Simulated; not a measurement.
# Cu2TeN2, PBE +U: a self-consistent calculation at fixed positions

Program: an electronic-structure code (development build), plane waves with its own PAW datasets. The cell is a known structure type with other elements put in, then strained and with its atoms displaced. It was generated, and needn't be a real material.

## Input

Lengths are in Å, energies in eV and positions fractional. Keys for the starting density, mixing and convergence are left out.

```yaml
crystal:
  lattice:
    - [0.04153, 3.525562, -0.046163]
    - [3.535999, 0.04153, -0.067024]
    - [1.895295, 1.856919, -6.061405]
  atoms:
    - { symbol: Cu, position: [0.328416, 0.263937, 0.335869], spin: 1, spin_axis: [-0.47548, 0.38192, -0.7925] }
    - { symbol: Cu, position: [0.696378, 0.587289, 0.67407], spin: 1, spin_axis: [0.27369, 0.21057, -0.93848] }
    - { symbol: Te, position: [0.002016, 0.042119, 0.993751] }
    - { symbol: "N", position: [0.253865, 0.784738, 0.495226] }
    - { symbol: "N", position: [0.726463, 0.268764, 0.51464] }
kpoints:
  mp_grid: { grid: [5, 5, 3], shift: [0.5, 0.5, 0.0] }
magnetization:
  noncollinear: true
  spin_orbit: false
scf:
  occupations: { method: fermi_dirac }
hamiltonian:
  pseudopotentials: { kind: paw }
  xc: pbe
  hubbard:
    sites: [{ species: Cu, l: d, u_eff: 4.43 }]
    projectors: all-electron-ortho-atomic
basis:
  ecutwfc: 420
```

## Result

- Free energy: -20989.4235 eV per cell, -4197.8847 eV per atom (its zero depends on the PAW datasets)
- Energy extrapolated to zero smearing: -20989.3656 eV per cell
- Valence electrons: 64
- k-points at the start of the run: 75
- Spin: spinor wavefunctions, with every site's spin moment under 0.01 μB

Electrons near each atom are the smooth valence density's integral over a sphere (radii in Å: Cu 1.40, Te 1.40, N 1.02). The spheres may overlap, only waves up to 11 Å⁻¹ are summed, and the values aren't ionic charges.

| Atom | Electrons |
|---|---|
| Cu 1 | 19.24 |
| Cu 2 | 19.18 |
| Te 3 | 13.86 |
| N 4 | 4.73 |
| N 5 | 4.65 |

Eigenvalues of the Hubbard occupation matrices (spin and orbital together):

- Cu 1 3d: 0.86 0.86 0.96 0.96 0.97 0.97 0.98 0.98 0.99 0.99
- Cu 2 3d: 0.87 0.87 0.95 0.95 0.97 0.97 0.98 0.98 0.99 0.99

Long-wave Fourier components of the smooth valence density, as its integral over the cell times exp(-iG·r), in electrons:

| h k l | d, Å | Re | Im |
|---|---|---|---|
| 0 0 1 | 6.000 | -12.5 | 1.35 |
| 0 1 1 | 3.423 | -3.28 | -8.67 |
| 1 0 1 | 3.404 | -7.79 | 2.28 |
| 1 0 0 | 3.359 | -2.58 | 0.80 |
| 0 1 0 | 3.357 | -4.05 | -9.99 |
| 0 0 2 | 3.000 | 0.55 | 1.28 |
| 0 1 2 | 2.697 | 33.2 | 9.42 |
| 1 0 2 | 2.677 | 35.5 | -3.27 |
| 1 0 -1 | 2.612 | 36.0 | -1.59 |
| 0 1 -1 | 2.602 | 30.8 | 10.6 |
| 1 1 1 | 2.524 | 26.9 | 8.25 |
| 1 -1 0 | 2.467 | 24.3 | -12.9 |
| 1 1 2 | 2.364 | 2.50 | -5.60 |
| 1 1 0 | 2.291 | -1.49 | -7.86 |

This state isn't known to be the ground state.
